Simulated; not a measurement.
# Tm4Si4Al2, PBE: a self-consistent calculation at fixed positions

Program: an electronic-structure code (development build), plane waves with its own PAW datasets. The cell is strained, with displaced atoms. It was generated, and needn't be a real material.

## Input

Lengths are in Å, energies in eV and positions fractional. Keys for the starting density, mixing and convergence are left out.

```yaml
crystal:
  lattice:
    - [-4.241117, 2.917313, 6.038372]
    - [4.192649, -2.897213, 1.96886]
    - [4.149914, 2.844289, 1.983332]
  atoms:
    - { symbol: Tm, position: [0.394835, 0.0907, 0.705651] }
    - { symbol: Tm, position: [0.896796, 0.6365, 0.748816] }
    - { symbol: Tm, position: [0.10673, 0.385342, 0.314789] }
    - { symbol: Tm, position: [0.613426, 0.913314, 0.25478] }
    - { symbol: Si, position: [0.241394, 0.99497, 0.265617] }
    - { symbol: Si, position: [0.754591, 0.481272, 0.316854] }
    - { symbol: Si, position: [0.265816, 0.539083, 0.718046] }
    - { symbol: Si, position: [0.738474, 0.061349, 0.69515] }
    - { symbol: Al, position: [0.994359, 0.971858, 0.033216] }
    - { symbol: Al, position: [0.495797, 0.494141, 0.986861] }
kpoints:
  mp_grid: { grid: [3, 4, 4], shift: [0.0, 0.0, 0.5] }
magnetization:
  spin_polarized: false
scf:
  occupations: { method: fermi_dirac }
  lower_state_search: "off"
hamiltonian:
  pseudopotentials: { kind: paw }
  xc: pbe
basis:
  ecutwfc: 420
```

## Result

- Free energy: -55268.1963 eV per cell, -5526.8196 eV per atom (its zero depends on the PAW datasets)
- Energy extrapolated to zero smearing: -55267.4691 eV per cell
- Valence electrons: 114
- k-points at the start of the run: 24
- Spin: not polarised

Electrons near each atom are the smooth valence density's integral over a sphere (radii in Å: Tm 1.40, Si 1.40, Al 1.40). The spheres may overlap, only waves up to 11 Å⁻¹ are summed, and the values aren't ionic charges.

| Atom | Electrons |
|---|---|
| Tm 1 | 21.02 |
| Tm 2 | 20.98 |
| Tm 3 | 20.98 |
| Tm 4 | 20.98 |
| Si 5 | 3.54 |
| Si 6 | 3.64 |
| Si 7 | 3.45 |
| Si 8 | 3.59 |
| Al 9 | 2.31 |
| Al 10 | 2.24 |

Long-wave Fourier components of the smooth valence density, as its integral over the cell times exp(-iG·r), in electrons:

| h k l | d, Å | Re | Im |
|---|---|---|---|
| 1 0 0 | 7.257 | 0.43 | 0.51 |
| 1 -1 0 | 4.767 | -15.6 | -0.63 |
| 0 0 1 | 4.701 | -13.1 | 0.69 |
| 0 1 1 | 4.551 | -4.77 | 6.95 |
| 0 1 0 | 4.490 | 5.44 | 1.12 |
| 1 0 1 | 4.481 | -0.18 | 6.69 |
| 1 -1 -1 | 4.183 | -55.3 | -3.48 |
| 2 0 0 | 3.628 | 10.6 | -0.42 |
| 2 -1 0 | 3.618 | 5.79 | -0.08 |
| 1 1 1 | 3.594 | 7.46 | 1.07 |
| 1 0 -1 | 3.565 | -2.41 | 5.42 |
| 2 0 1 | 3.291 | -62.6 | 4.93 |
| 1 1 0 | 3.276 | -62.9 | 3.98 |
| 2 -1 -1 | 3.101 | 1.10 | -12.5 |

This state isn't known to be the ground state.
